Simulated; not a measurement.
# Sc3SnSi, PBE: a self-consistent calculation at fixed positions

Program: an electronic-structure code (development build), plane waves with its own PAW datasets. The cell is a crystal's, with a point defect. It was generated, and needn't be a real material.

## Input

Lengths are in Å, energies in eV and positions fractional. Keys for the starting density, mixing and convergence are left out.

```yaml
crystal:
  lattice:
    - [4.691434, 0.059615, 0.122224]
    - [0.059615, 4.760038, -0.012087]
    - [0.122224, -0.012087, 4.901366]
  atoms:
    - { symbol: Sc, position: [0.041162, 0.467608, 0.492276] }
    - { symbol: Sc, position: [0.480022, 0.012322, 0.50176] }
    - { symbol: Sc, position: [0.455444, 0.489194, 0.03553] }
    - { symbol: Sn, position: [0.973616, 0.026596, 0.994638] }
    - { symbol: Si, position: [0.51177, 0.486747, 0.537754] }
kpoints:
  mp_grid: { grid: [4, 4, 4], shift: [0.0, 0.5, 0.5] }
magnetization:
  spin_polarized: false
scf:
  occupations: { method: fermi_dirac }
  lower_state_search: "off"
hamiltonian:
  pseudopotentials: { kind: paw }
  xc: pbe
basis:
  ecutwfc: 420
```

## Result

- Free energy: -13068.4100 eV per cell, -2613.6820 eV per atom (its zero depends on the PAW datasets)
- Energy extrapolated to zero smearing: -13068.3675 eV per cell
- Valence electrons: 51
- k-points at the start of the run: 32
- Spin: not polarised

Electrons near each atom are the smooth valence density's integral over a sphere (radii in Å: Sc 1.40, Sn 1.40, Si 1.40). The spheres may overlap, only waves up to 11 Å⁻¹ are summed, and the values aren't ionic charges.

| Atom | Electrons |
|---|---|
| Sc 1 | 9.85 |
| Sc 2 | 9.76 |
| Sc 3 | 9.67 |
| Sn 4 | 12.21 |
| Si 5 | 4.17 |

Long-wave Fourier components of the smooth valence density, as its integral over the cell times exp(-iG·r), in electrons:

| h k l | d, Å | Re | Im |
|---|---|---|---|
| 0 0 1 | 4.896 | -0.32 | -1.25 |
| 0 1 0 | 4.759 | -0.11 | -5.05 |
| 1 0 0 | 4.686 | -0.14 | -3.63 |
| 1 0 1 | 3.475 | 3.74 | 3.26 |
| 0 1 -1 | 3.423 | 3.79 | -1.74 |
| 0 1 1 | 3.402 | 3.57 | 2.03 |
| 1 1 0 | 3.382 | 3.27 | 2.50 |
| 1 0 -1 | 3.302 | 4.61 | 1.16 |
| 1 -1 0 | 3.297 | 3.78 | 5.76 |
| 1 1 1 | 2.826 | 24.7 | 1.33 |
| 1 -1 1 | 2.787 | 23.4 | 1.72 |
| 1 1 -1 | 2.741 | 23.1 | 2.38 |
| 1 -1 -1 | 2.686 | 22.0 | 2.91 |
| 0 0 2 | 2.448 | 22.2 | -1.56 |

This state isn't known to be the ground state.
